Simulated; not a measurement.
# Ba2P4Zn4F, r2SCAN: a self-consistent calculation at fixed positions

Program: an electronic-structure code (development build), plane waves with its own PAW datasets. The cell is a crystal's, with a point defect. It was generated, and needn't be a real material.

## Input

Lengths are in Å, energies in eV and positions fractional. Keys for the starting density, mixing and convergence are left out.

```yaml
crystal:
  lattice:
    - [-2.090882, 1.910618, 6.813131]
    - [4.024581, -0.059989, -0.02953]
    - [-0.119978, 8.065523, -0.164986]
  atoms:
    - { symbol: Ba, position: [0.006392, 0.008415, 0.006351] }
    - { symbol: Ba, position: [0.001267, 0.990808, 0.491758] }
    - { symbol: P, position: [0.721677, 0.376252, 0.305717] }
    - { symbol: P, position: [0.724936, 0.368204, 0.813638] }
    - { symbol: P, position: [0.273128, 0.63876, 0.182322] }
    - { symbol: P, position: [0.261941, 0.653424, 0.681488] }
    - { symbol: Zn, position: [0.499392, 0.243804, 0.617333] }
    - { symbol: Zn, position: [0.507276, 0.228236, 0.122724] }
    - { symbol: Zn, position: [0.506656, 0.755741, 0.872625] }
    - { symbol: Zn, position: [0.509032, 0.746973, 0.373786] }
    - { symbol: F, position: [0.457738, 0.261856, 0.396919] }
kpoints:
  mp_grid: { grid: [3, 5, 3], shift: [0.5, 0.0, 0.5] }
magnetization:
  spin_polarized: false
scf:
  occupations: { method: fermi_dirac, width: 0.0219 }
  lower_state_search: "off"
hamiltonian:
  pseudopotentials: { kind: paw }
  xc: r2scan
total_charge: -1
basis:
  ecutwfc: 500
```

## Result

- Free energy: -29072.0457 eV per cell, -2642.9132 eV per atom (its zero depends on the PAW datasets)
- Energy extrapolated to zero smearing: -29072.0441 eV per cell
- Valence electrons: 96
- k-points at the start of the run: 23
- Spin: not polarised

Electrons near each atom are the smooth valence density's integral over a sphere (radii in Å: Ba 1.40, P 1.39, Zn 1.40, F 0.96). The spheres may overlap, only waves up to 11 Å⁻¹ are summed, and the values aren't ionic charges.

| Atom | Electrons |
|---|---|
| Ba 1 | 7.37 |
| Ba 2 | 7.36 |
| P 3 | 5.06 |
| P 4 | 4.58 |
| P 5 | 4.60 |
| P 6 | 4.58 |
| Zn 7 | 11.57 |
| Zn 8 | 11.43 |
| Zn 9 | 11.26 |
| Zn 10 | 11.68 |
| F 11 | 6.96 |

Long-wave Fourier components of the smooth valence density, as its integral over the cell times exp(-iG·r), in electrons:

| h k l | d, Å | Re | Im |
|---|---|---|---|
| 0 0 1 | 7.816 | -5.46 | -5.13 |
| 1 0 0 | 6.835 | -37.2 | -0.64 |
| 1 0 1 | 5.918 | 4.76 | 5.21 |
| 1 0 -1 | 4.612 | 5.35 | -1.94 |
| 0 0 2 | 3.908 | 4.32 | 5.35 |
| 1 -1 0 | 3.875 | 3.05 | -6.32 |
| 0 1 0 | 3.843 | 3.83 | -5.26 |
| 1 0 2 | 3.823 | 1.45 | -6.56 |
| 1 -1 1 | 3.610 | -6.25 | 3.56 |
| 0 1 1 | 3.513 | -2.52 | 3.94 |
| 2 0 1 | 3.460 | -2.97 | -6.43 |
| 2 0 0 | 3.417 | 39.8 | -0.56 |
| 0 1 -1 | 3.388 | 4.77 | 4.16 |
| 1 -1 -1 | 3.349 | 0.34 | 6.18 |

This state isn't known to be the ground state.
